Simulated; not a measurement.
# P6Ba2SbBi, a composed functional: a self-consistent calculation at fixed positions

Program: an electronic-structure code (development build), plane waves with its own PAW datasets. The cell is a known structure type with other elements put in, then strained and with its atoms displaced. It was generated, and needn't be a real material.

## Input

Lengths are in Å, energies in eV and positions fractional. Keys for the starting density, mixing and convergence are left out.

```yaml
crystal:
  lattice:
    - [6.767719, -0.014188, 0.133183]
    - [3.353327, 5.83596, 0.041653]
    - [3.470535, 1.910431, 5.294753]
  atoms:
    - { symbol: P, position: [0.225147, 0.325341, 0.698749] }
    - { symbol: P, position: [0.69273, 0.232019, 0.308676] }
    - { symbol: P, position: [0.301279, 0.701902, 0.237174] }
    - { symbol: P, position: [0.763828, 0.727805, 0.261815] }
    - { symbol: P, position: [0.2378, 0.771715, 0.693356] }
    - { symbol: P, position: [0.736287, 0.256022, 0.741252] }
    - { symbol: Ba, position: [0.237109, 0.2708, 0.295776] }
    - { symbol: Ba, position: [0.780517, 0.720497, 0.752911] }
    - { symbol: Sb, position: [0.48766, 0.462363, 0.554273] }
    - { symbol: Bi, position: [0.989254, 0.011766, 0.006524] }
kpoints:
  mp_grid: { grid: [4, 4, 4], shift: [0.5, 0.5, 0.5] }
magnetization:
  spin_polarized: false
scf:
  occupations: { method: fermi_dirac }
  lower_state_search: "off"
hamiltonian:
  pseudopotentials: { kind: paw }
  xc: { exchange: rpbe, correlation: lda }
basis:
  ecutwfc: 420
```

## Result

- Free energy: -35739.4236 eV per cell, -3573.9424 eV per atom (its zero depends on the PAW datasets)
- Energy extrapolated to zero smearing: -35739.3188 eV per cell
- Valence electrons: 80
- k-points at the start of the run: 32
- Spin: not polarised

Electrons near each atom are the smooth valence density's integral over a sphere (radii in Å: P 1.39, Ba 1.40, Sb 1.40, Bi 1.40). The spheres may overlap, only waves up to 11 Å⁻¹ are summed, and the values aren't ionic charges.

| Atom | Electrons |
|---|---|
| P 1 | 5.49 |
| P 2 | 4.92 |
| P 3 | 4.64 |
| P 4 | 4.70 |
| P 5 | 4.86 |
| P 6 | 5.10 |
| Ba 7 | 7.55 |
| Ba 8 | 7.50 |
| Sb 9 | 14.57 |
| Bi 10 | 13.24 |

Long-wave Fourier components of the smooth valence density, as its integral over the cell times exp(-iG·r), in electrons:

| h k l | d, Å | Re | Im |
|---|---|---|---|
| 1 1 1 | 5.521 | 0.98 | -0.72 |
| 0 1 0 | 5.494 | -4.89 | -3.69 |
| 1 0 0 | 5.433 | -0.14 | -0.24 |
| 0 0 1 | 5.233 | -5.54 | 3.75 |
| 1 0 1 | 4.790 | 16.5 | 2.69 |
| 0 1 1 | 4.665 | 17.5 | 0.17 |
| 1 1 0 | 4.622 | 16.3 | 6.19 |
| 1 -1 0 | 3.386 | 21.7 | -0.13 |
| 2 1 1 | 3.382 | 21.7 | 0.55 |
| 1 2 1 | 3.365 | 21.6 | 0.57 |
| 1 1 2 | 3.300 | 20.8 | -7.77 |
| 0 1 -1 | 3.273 | 20.1 | 7.25 |
| 1 0 -1 | 3.207 | 20.5 | 4.24 |
| 2 0 1 | 2.906 | 1.34 | 2.54 |

This state isn't known to be the ground state.
